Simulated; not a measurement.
# NiSnF6, r2SCAN with spin-orbit coupling: a self-consistent calculation at fixed positions

Program: an electronic-structure code (development build), plane waves with its own PAW datasets. The cell is strained, with displaced atoms. It was generated, and needn't be a real material.

## Input

Lengths are in Å, energies in eV and positions fractional. Keys for the starting density, mixing and convergence are left out.

```yaml
crystal:
  lattice:
    - [2.421877, 4.312751, -0.033718]
    - [-2.661903, 4.45133, -0.033303]
    - [-2.582264, 1.49551, 4.547602]
  atoms:
    - { symbol: Ni, position: [0.431187, 0.020678, 0.517825], spin: 2, spin_axis: [-0.47475, 0.27495, 0.83607] }
    - { symbol: Sn, position: [0.976917, 0.995794, 0.002682] }
    - { symbol: F, position: [0.425659, 0.564308, 0.249076] }
    - { symbol: F, position: [0.029333, 0.13191, 0.249648] }
    - { symbol: F, position: [0.827766, 0.776411, 0.251897] }
    - { symbol: F, position: [0.556487, 0.45133, 0.754869] }
    - { symbol: F, position: [0.014847, 0.800897, 0.76146] }
    - { symbol: F, position: [0.202064, 0.222772, 0.747009] }
kpoints:
  mp_grid: { grid: [5, 5, 4], shift: [0.0, 0.0, 0.5] }
magnetization:
  noncollinear: true
  spin_orbit: true
scf:
  occupations: { method: fermi_dirac }
hamiltonian:
  pseudopotentials: { kind: paw_fr }
  xc: r2scan
basis:
  ecutwfc: 500
```

## Result

- Free energy: -16730.0537 eV per cell, -2091.2567 eV per atom (its zero depends on the PAW datasets)
- Energy extrapolated to zero smearing: -16730.0537 eV per cell
- Valence electrons: 74
- k-points at the start of the run: 100
- Spin: spinor wavefunctions
- Total spin moment of the cell: about (-0.9, 0.6, 1.7) μB

Electrons near each atom are the smooth valence density's integral over a sphere (radii in Å: Ni 1.38, Sn 1.40, F 0.96). The spheres may overlap, only waves up to 11 Å⁻¹ are summed, and the values aren't ionic charges. The spin moments are the program's own, under a smooth weight round each atom that overlaps its neighbours', so an atom can show some of a neighbour's spin and they needn't add up to the total.

| Atom | Electrons | Spin moment (x, y, z), μB |
|---|---|---|
| Ni 1 | 16.61 | -0.83, 0.48, 1.47 |
| Sn 2 | 13.52 | 0.00, 0.00, 0.01 |
| F 3 | 6.74 | -0.02, 0.01, 0.03 |
| F 4 | 6.82 | -0.03, 0.02, 0.05 |
| F 5 | 6.87 | -0.01, 0.00, 0.01 |
| F 6 | 6.75 | -0.02, 0.01, 0.04 |
| F 7 | 6.74 | -0.01, 0.01, 0.02 |
| F 8 | 6.73 | -0.05, 0.03, 0.09 |

Long-wave Fourier components of the smooth valence density, as the integral over the cell of the density times exp(-iG·r), in electrons:

| h k l | d, Å | Re | Im |
|---|---|---|---|
| 0 0 1 | 4.558 | -4.35 | 1.49 |
| 0 1 1 | 4.266 | 1.50 | 1.73 |
| 1 1 0 | 4.187 | 3.34 | -1.30 |
| 1 0 0 | 4.085 | 1.88 | -7.64 |
| 0 1 0 | 3.772 | 20.3 | 0.26 |
| 1 1 1 | 3.661 | 20.2 | 3.15 |
| 1 0 -1 | 3.648 | 15.7 | 10.2 |
| 1 1 -1 | 2.714 | 22.4 | 8.03 |
| 0 1 2 | 2.713 | 21.2 | -6.08 |
| 1 0 1 | 2.663 | 24.2 | 3.88 |
| 1 2 1 | 2.592 | 6.37 | 0.38 |
| 1 -1 -1 | 2.539 | 4.13 | 10.2 |
| 2 1 0 | 2.472 | 3.08 | 10.9 |
| 0 1 -1 | 2.345 | -10.0 | 2.63 |

This state isn't known to be the ground state.
